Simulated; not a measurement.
# TmNi4Bi, LDA: a self-consistent calculation at fixed positions

Program: an electronic-structure code (development build), plane waves with its own PAW datasets. The cell is a known structure type with other elements put in, at an estimated volume. It was generated, and needn't be a real material.

## Input

Lengths are in Å, energies in eV and positions fractional. Keys for the starting density, mixing and convergence are left out.

```yaml
crystal:
  lattice:
    - [0.0, 3.61445776, 3.61445776]
    - [3.61445776, 0.0, 3.61445776]
    - [3.61445776, 3.61445776, 0.0]
  atoms:
    - { symbol: Tm, position: [0.0, 0.0, 0.0], spin: 2, spin_axis: [1.0, 0.0, 0.0] }
    - { symbol: Ni, position: [0.623, 0.623, 0.623], spin: 2, spin_axis: [-0.5, 0.86602, 0.0] }
    - { symbol: Ni, position: [0.131, 0.623, 0.623], spin: 2, spin_axis: [-0.49999, -0.86603, 0.0] }
    - { symbol: Ni, position: [0.623, 0.623, 0.131], spin: 2, spin_axis: [1.0, 1.0e-05, 0.0] }
    - { symbol: Ni, position: [0.623, 0.131, 0.623], spin: 2, spin_axis: [-0.50002, 0.86602, 0.0] }
    - { symbol: Bi, position: [0.25, 0.25, 0.25] }
kpoints:
  mp_grid: { grid: [4, 4, 4], shift: [0.0, 0.0, 0.0] }
magnetization:
  noncollinear: true
  spin_orbit: false
scf:
  occupations: { method: fermi_dirac }
hamiltonian:
  pseudopotentials: { kind: paw }
  xc: lda
basis:
  ecutwfc: 420
```

## Result

- Free energy: -47862.7473 eV per cell, -7977.1245 eV per atom (its zero depends on the PAW datasets)
- Energy extrapolated to zero smearing: -47862.4938 eV per cell
- Valence electrons: 110
- k-points at the start of the run: 36
- Spin: spinor wavefunctions
- Total spin moment of the cell: about (1.6, 0.2, 0.0) μB

Electrons near each atom are the smooth valence density's integral over a sphere (radii in Å: Tm 1.40, Ni 1.38, Bi 1.40). The spheres may overlap, only waves up to 11 Å⁻¹ are summed, and the values aren't ionic charges. The spin moments are the program's own, under a smooth weight round each atom that overlaps its neighbours', so an atom can show some of a neighbour's spin and they needn't add up to the total.

| Atom | Electrons | Spin moment (x, y, z), μB |
|---|---|---|
| Tm 1 | 21.01 | 1.36, 0.18, 0.00 |
| Ni 2 | 17.71 | 0.06, 0.01, 0.00 |
| Ni 3 | 17.71 | 0.06, 0.01, 0.00 |
| Ni 4 | 17.71 | 0.06, 0.01, 0.00 |
| Ni 5 | 17.71 | 0.06, 0.01, 0.00 |
| Bi 6 | 13.01 | 0.00, 0.00, 0.00 |

Long-wave Fourier components of the smooth valence density, as its integral over the cell times exp(-iG·r), in electrons:

| h k l | d, Å | Re | Im |
|---|---|---|---|
| 0 0 1 | 4.174 | -4.25 | 10.6 |
| 0 1 0 | 4.174 | -4.25 | 10.6 |
| 1 0 0 | 4.174 | -4.25 | 10.6 |
| 1 1 1 | 4.174 | -4.25 | -10.6 |
| 0 1 1 | 3.615 | 9.42 | 0.00 |
| 1 0 1 | 3.615 | 9.42 | 0.00 |
| 1 1 0 | 3.615 | 9.42 | 0.00 |
| 0 1 -1 | 2.556 | 20.7 | 0.00 |
| 1 0 -1 | 2.556 | 20.7 | 0.00 |
| 1 1 2 | 2.556 | 20.7 | 0.00 |
| 1 2 1 | 2.556 | 20.7 | 0.00 |
| 1 -1 0 | 2.556 | 20.7 | 0.00 |
| 2 1 1 | 2.556 | 20.7 | 0.00 |
| 0 1 2 | 2.180 | 28.1 | 21.1 |

This state isn't known to be the ground state. An open f shell has many self-consistent states, and a run often ends in a higher one.
